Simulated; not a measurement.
# As13Yb6, r2SCAN: a self-consistent calculation at fixed positions

Program: an electronic-structure code (development build), plane waves with its own PAW datasets. The system is an isolated atom, molecule or cluster in a periodic box.

## Input

Lengths are in Å, energies in eV and positions fractional. Keys for the starting density, mixing and convergence are left out.

```yaml
crystal:
  lattice:
    - [14.076521, 0.0, 0.0]
    - [0.0, 14.064295, 0.0]
    - [0.0, 0.0, 14.124515]
  atoms:
    - { symbol: As, position: [0.353423502, 0.444113197, 0.735572199] }
    - { symbol: As, position: [0.349067307, 0.265560012, 0.507749581] }
    - { symbol: As, position: [0.569661039, 0.28774206, 0.670919483] }
    - { symbol: As, position: [0.268239035, 0.67009982, 0.563268956] }
    - { symbol: As, position: [0.265329361, 0.489485877, 0.336790955] }
    - { symbol: As, position: [0.509526226, 0.678417186, 0.71185869] }
    - { symbol: As, position: [0.498559178, 0.500020861, 0.501265321] }
    - { symbol: Yb, position: [0.308118762, 0.470648369, 0.540097491] }
    - { symbol: As, position: [0.497608298, 0.326497134, 0.268292002] }
    - { symbol: As, position: [0.731421371, 0.523677949, 0.66174549] }
    - { symbol: Yb, position: [0.535672179, 0.487467442, 0.695353163] }
    - { symbol: As, position: [0.734670639, 0.349289532, 0.434711147] }
    - { symbol: Yb, position: [0.535943164, 0.313293206, 0.475102069] }
    - { symbol: As, position: [0.430520607, 0.724193877, 0.336469208] }
    - { symbol: As, position: [0.667722535, 0.734439988, 0.499358301] }
    - { symbol: Yb, position: [0.463287241, 0.699771242, 0.52516562] }
    - { symbol: As, position: [0.666981614, 0.569148231, 0.264427801] }
    - { symbol: Yb, position: [0.466595421, 0.525967253, 0.310649534] }
    - { symbol: Yb, position: [0.698705721, 0.535313612, 0.469320738] }
kpoints:
  mp_grid: { grid: [1, 1, 1], shift: [0.0, 0.0, 0.0] }
magnetization:
  spin_polarized: false
scf:
  occupations: { method: gaussian, width: 0.0264 }
  lower_state_search: standard
hamiltonian:
  pseudopotentials: { kind: paw }
  xc: r2scan
basis:
  ecutwfc: 500
```

## Result

- Free energy: -146062.1271 eV per cell, -7687.4804 eV per atom (its zero depends on the PAW datasets)
- Energy extrapolated to zero smearing: -146062.1139 eV per cell
- Valence electrons: 339
- k-points at the start of the run: 1
- Spin: not polarised

Electrons near each atom are the smooth valence density's integral over a sphere (radii in Å: As 1.40, Yb 1.40). The spheres may overlap, only waves up to 11 Å⁻¹ are summed, and the values aren't ionic charges.

| Atom | Electrons |
|---|---|
| As 1 | 13.77 |
| As 2 | 13.70 |
| As 3 | 13.71 |
| As 4 | 13.72 |
| As 5 | 13.67 |
| As 6 | 13.79 |
| As 7 | 14.40 |
| Yb 8 | 22.00 |
| As 9 | 13.67 |
| As 10 | 13.74 |
| Yb 11 | 22.10 |
| As 12 | 13.75 |
| Yb 13 | 22.06 |
| As 14 | 13.75 |
| As 15 | 13.68 |
| Yb 16 | 22.07 |
| As 17 | 13.66 |
| Yb 18 | 22.01 |
| Yb 19 | 22.05 |

Long-wave Fourier components of the smooth valence density, as its integral over the cell times exp(-iG·r), in electrons:

| h k l | d, Å | Re | Im |
|---|---|---|---|
| 0 0 1 | 14.124 | -217 | 2.25 |
| 1 0 0 | 14.076 | -216 | 2.95 |
| 0 1 0 | 14.064 | -217 | 7.20 |
| 1 0 1 | 9.970 | 130 | -4.46 |
| 1 0 -1 | 9.970 | 127 | 2.03 |
| 0 1 1 | 9.966 | 128 | -8.11 |
| 0 1 -1 | 9.966 | 130 | -4.43 |
| 1 1 0 | 9.949 | 129 | -5.62 |
| 1 -1 0 | 9.949 | 127 | -1.30 |
| 1 1 1 | 8.134 | -75.8 | 7.42 |
| 1 1 -1 | 8.134 | -69.5 | 2.75 |
| 1 -1 1 | 8.134 | -67.5 | 3.57 |
| 1 -1 -1 | 8.134 | -66.0 | -4.45 |
| 0 0 2 | 7.062 | 29.5 | -5.06 |

This state isn't known to be the ground state.
